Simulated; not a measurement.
# DyNa2B2, r2SCAN: a self-consistent calculation at fixed positions

Program: an electronic-structure code (development build), plane waves with its own PAW datasets. The cell is a known structure type with other elements put in, then strained and with its atoms displaced. It was generated, and needn't be a real material.

## Input

Lengths are in Å, energies in eV and positions fractional. Keys for the starting density, mixing and convergence are left out.

```yaml
crystal:
  lattice:
    - [-0.103717, 3.795922, -0.053629]
    - [3.749323, -0.103717, -0.001952]
    - [1.825408, 1.917676, -5.008873]
  atoms:
    - { symbol: Dy, position: [0.049814, 0.033567, 0.958787] }
    - { symbol: Na, position: [0.742801, 0.257212, 0.486277] }
    - { symbol: Na, position: [0.265937, 0.755334, 0.471859] }
    - { symbol: B, position: [0.310691, 0.36596, 0.30842] }
    - { symbol: B, position: [0.603027, 0.566821, 0.803718] }
kpoints:
  mp_grid: { grid: [5, 5, 4], shift: [0.0, 0.0, 0.0] }
magnetization:
  spin_polarized: false
scf:
  occupations: { method: fermi_dirac }
  lower_state_search: standard
hamiltonian:
  pseudopotentials: { kind: paw }
  xc: r2scan
basis:
  ecutwfc: 500
```

## Result

- Free energy: -13896.0484 eV per cell, -2779.2097 eV per atom (its zero depends on the PAW datasets)
- Energy extrapolated to zero smearing: -13895.8960 eV per cell
- Valence electrons: 44
- k-points at the start of the run: 51
- Spin: not polarised

Electrons near each atom are the smooth valence density's integral over a sphere (radii in Å: Dy 1.40, Na 1.40, B 1.15). The spheres may overlap, only waves up to 11 Å⁻¹ are summed, and the values aren't ionic charges.

| Atom | Electrons |
|---|---|
| Dy 1 | 17.87 |
| Na 2 | 9.09 |
| Na 3 | 9.11 |
| B 4 | 2.60 |
| B 5 | 2.50 |

Long-wave Fourier components of the smooth valence density, as its integral over the cell times exp(-iG·r), in electrons:

| h k l | d, Å | Re | Im |
|---|---|---|---|
| 0 0 1 | 4.980 | 0.28 | 2.25 |
| 1 0 1 | 3.577 | 11.6 | -0.44 |
| 1 0 0 | 3.509 | 10.2 | -4.96 |
| 0 1 1 | 3.508 | 12.6 | 1.11 |
| 0 1 0 | 3.503 | 10.7 | -3.63 |
| 1 -1 0 | 2.740 | 1.14 | -1.21 |
| 1 1 1 | 2.594 | 0.37 | -3.42 |
| 1 0 2 | 2.533 | 12.2 | 1.74 |
| 0 0 2 | 2.490 | 19.8 | 9.71 |
| 0 1 2 | 2.487 | 10.7 | 2.25 |
| 0 1 -1 | 2.482 | 10.2 | -4.18 |
| 1 0 -1 | 2.463 | 11.7 | -5.12 |
| 1 -1 1 | 2.420 | 22.6 | 3.23 |
| 1 -1 -1 | 2.382 | 20.9 | -5.30 |

This state isn't known to be the ground state.
